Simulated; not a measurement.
# Pd3Tl3Ce3, PBE +U: a self-consistent calculation at fixed positions

Program: an electronic-structure code (development build), plane waves with its own PAW datasets. The cell is strained, with displaced atoms. It was generated, and needn't be a real material.

## Input

Lengths are in Å, energies in eV and positions fractional. Keys for the starting density, mixing and convergence are left out.

```yaml
crystal:
  lattice:
    - [7.698166, 0.098263, 0.055752]
    - [-3.763985, 6.552081, -0.050274]
    - [0.028182, -0.013073, 3.808959]
  atoms:
    - { symbol: Pd, position: [0.992289, 0.986124, 0.556501], spin: 1.0 }
    - { symbol: Tl, position: [0.22448, 0.977965, 0.966602] }
    - { symbol: Tl, position: [0.737454, 0.741532, 0.995572] }
    - { symbol: Tl, position: [0.987472, 0.249769, 0.033658] }
    - { symbol: Pd, position: [0.334662, 0.649867, 0.018237], spin: 1.0 }
    - { symbol: Pd, position: [0.654081, 0.343348, 0.001949], spin: 1.0 }
    - { symbol: Ce, position: [0.583465, 0.982836, 0.494926], spin: 1.0 }
    - { symbol: Ce, position: [0.422478, 0.439384, 0.490651], spin: 1.0 }
    - { symbol: Ce, position: [0.990903, 0.564982, 0.489546], spin: 1.0 }
kpoints:
  mp_grid: { grid: [3, 3, 5], shift: [0.5, 0.0, 0.0] }
magnetization:
  spin_polarized: true
scf:
  occupations: { method: fermi_dirac }
hamiltonian:
  pseudopotentials: { kind: paw }
  xc: pbe
  hubbard:
    projectors: all-electron-ortho-atomic
    sites:
      - { species: Ce, l: f, u_eff: 4.43 }
      - { species: Pd, l: d, u_eff: 3.35 }
basis:
  ecutwfc: 420
```

## Result

- Free energy: -74975.7092 eV per cell, -8330.6344 eV per atom (its zero depends on the PAW datasets)
- Energy extrapolated to zero smearing: -74975.6094 eV per cell
- Valence electrons: 129
- k-points at the start of the run: 23
- Spin: collinear
- Total spin moment of the cell: about 3.3 μB

Electrons near each atom are the smooth valence density's integral over a sphere (radii in Å: Pd 1.40, Tl 1.40, Ce 1.40). The spheres may overlap, only waves up to 11 Å⁻¹ are summed, and the values aren't ionic charges. The spin moments are the program's own, from other spheres that don't overlap.

| Atom | Electrons | Spin moment, μB |
|---|---|---|
| Pd 1 | 17.68 | 0.01 |
| Tl 2 | 11.54 | 0.00 |
| Tl 3 | 11.63 | 0.00 |
| Tl 4 | 11.54 | 0.00 |
| Pd 5 | 17.61 | 0.00 |
| Pd 6 | 17.50 | 0.00 |
| Ce 7 | 9.38 | 1.00 |
| Ce 8 | 9.48 | 0.97 |
| Ce 9 | 9.42 | 0.99 |

Long-wave Fourier components of the smooth valence density, as its integral over the cell times exp(-iG·r), in electrons:

| h k l | d, Å | Re | Im |
|---|---|---|---|
| 1 0 0 | 6.724 | 3.66 | 2.05 |
| 0 1 0 | 6.599 | -0.05 | 3.83 |
| 1 -1 0 | 6.575 | 7.58 | 1.82 |
| 1 1 0 | 3.863 | 28.0 | -4.92 |
| 2 -1 0 | 3.848 | 21.7 | 4.38 |
| 0 0 1 | 3.809 | 20.7 | 2.24 |
| 1 -2 0 | 3.778 | 23.7 | -8.81 |
| 2 0 0 | 3.362 | 5.78 | -1.56 |
| 1 0 1 | 3.327 | -13.2 | 3.31 |
| 1 -1 1 | 3.319 | -6.04 | 4.64 |
| 0 1 -1 | 3.309 | -13.3 | -8.28 |
| 1 0 -1 | 3.301 | -13.4 | -4.55 |
| 0 2 0 | 3.300 | 8.46 | 4.02 |
| 0 1 1 | 3.289 | -15.9 | 6.37 |

This state isn't known to be the ground state. An open f shell has many self-consistent states, and a run often ends in a higher one.
